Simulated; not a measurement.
# In14, r2SCAN: a self-consistent calculation at fixed positions

Program: an electronic-structure code (development build), plane waves with its own PAW datasets. The cell is a slab in vacuum. It was generated, and needn't be a real material.

## Input

Lengths are in Å, energies in eV and positions fractional. Keys for the starting density, mixing and convergence are left out.

```yaml
crystal:
  lattice:
    - [3.920215, 0.0, 0.0]
    - [-1.136025, 3.730271, 0.0]
    - [0.0, 0.0, 55.025299]
  atoms:
    - { symbol: In, position: [0.798782, 0.749445, 0.026738] }
    - { symbol: In, position: [0.466431, 0.308959, 0.085202] }
    - { symbol: In, position: [0.022463, 0.642557, 0.135902] }
    - { symbol: In, position: [0.565124, 0.218073, 0.205477] }
    - { symbol: In, position: [0.072959, 0.848836, 0.253396] }
    - { symbol: In, position: [0.802155, 0.31047, 0.31489] }
    - { symbol: In, position: [0.301382, 0.754067, 0.373877] }
    - { symbol: In, position: [0.916493, 0.513349, 0.418591] }
    - { symbol: In, position: [0.498776, 0.839978, 0.490387] }
    - { symbol: In, position: [0.099872, 0.37803, 0.538105] }
    - { symbol: In, position: [0.758139, 0.948727, 0.597939] }
    - { symbol: In, position: [0.275074, 0.549017, 0.660678] }
    - { symbol: In, position: [0.863442, 0.930786, 0.714853] }
    - { symbol: In, position: [0.408787, 0.504115, 0.767693] }
kpoints:
  mp_grid: { grid: [5, 5, 1], shift: [0.0, 0.0, 0.0] }
magnetization:
  spin_polarized: false
scf:
  occupations: { method: methfessel_paxton, width: 0.1179 }
  lower_state_search: "off"
hamiltonian:
  pseudopotentials: { kind: paw }
  xc: r2scan
basis:
  ecutwfc: 500
```

## Result

- Free energy: -78557.0373 eV per cell, -5611.2170 eV per atom (its zero depends on the PAW datasets)
- Energy extrapolated to zero smearing: -78557.0345 eV per cell
- Valence electrons: 182
- k-points at the start of the run: 13
- Spin: not polarised

Electrons near each atom are the smooth valence density's integral over a sphere (radii in Å: In 1.40). The spheres may overlap, only waves up to 11 Å⁻¹ are summed, and the values aren't ionic charges.

| Atom | Electrons |
|---|---|
| In 1 | 11.20 |
| In 2 | 11.21 |
| In 3 | 11.21 |
| In 4 | 11.22 |
| In 5 | 11.22 |
| In 6 | 11.19 |
| In 7 | 11.26 |
| In 8 | 11.26 |
| In 9 | 11.22 |
| In 10 | 11.22 |
| In 11 | 11.19 |
| In 12 | 11.20 |
| In 13 | 11.21 |
| In 14 | 11.21 |

Long-wave Fourier components of the smooth valence density, as its integral over the cell times exp(-iG·r), in electrons:

| h k l | d, Å | Re | Im |
|---|---|---|---|
| 0 0 1 | 55.025 | -34.2 | -25.2 |
| 0 0 2 | 27.513 | -10.8 | -32.2 |
| 0 0 3 | 18.342 | 9.78 | -24.2 |
| 0 0 4 | 13.756 | 11.0 | -7.54 |
| 0 0 5 | 11.005 | -2.12 | 2.82 |
| 0 0 6 | 9.171 | -11.8 | -15.2 |
| 0 0 7 | 7.861 | -7.52 | 3.89 |
| 0 0 8 | 6.878 | 16.3 | -10.0 |
| 0 0 9 | 6.114 | 5.60 | 0.61 |
| 0 0 10 | 5.503 | 12.6 | -11.6 |
| 0 0 11 | 5.002 | -24.5 | -11.8 |
| 0 0 12 | 4.585 | 5.25 | -5.83 |
| 0 0 13 | 4.233 | 3.94 | -6.44 |
| 0 0 14 | 3.930 | 0.89 | -6.02 |

This state isn't known to be the ground state.
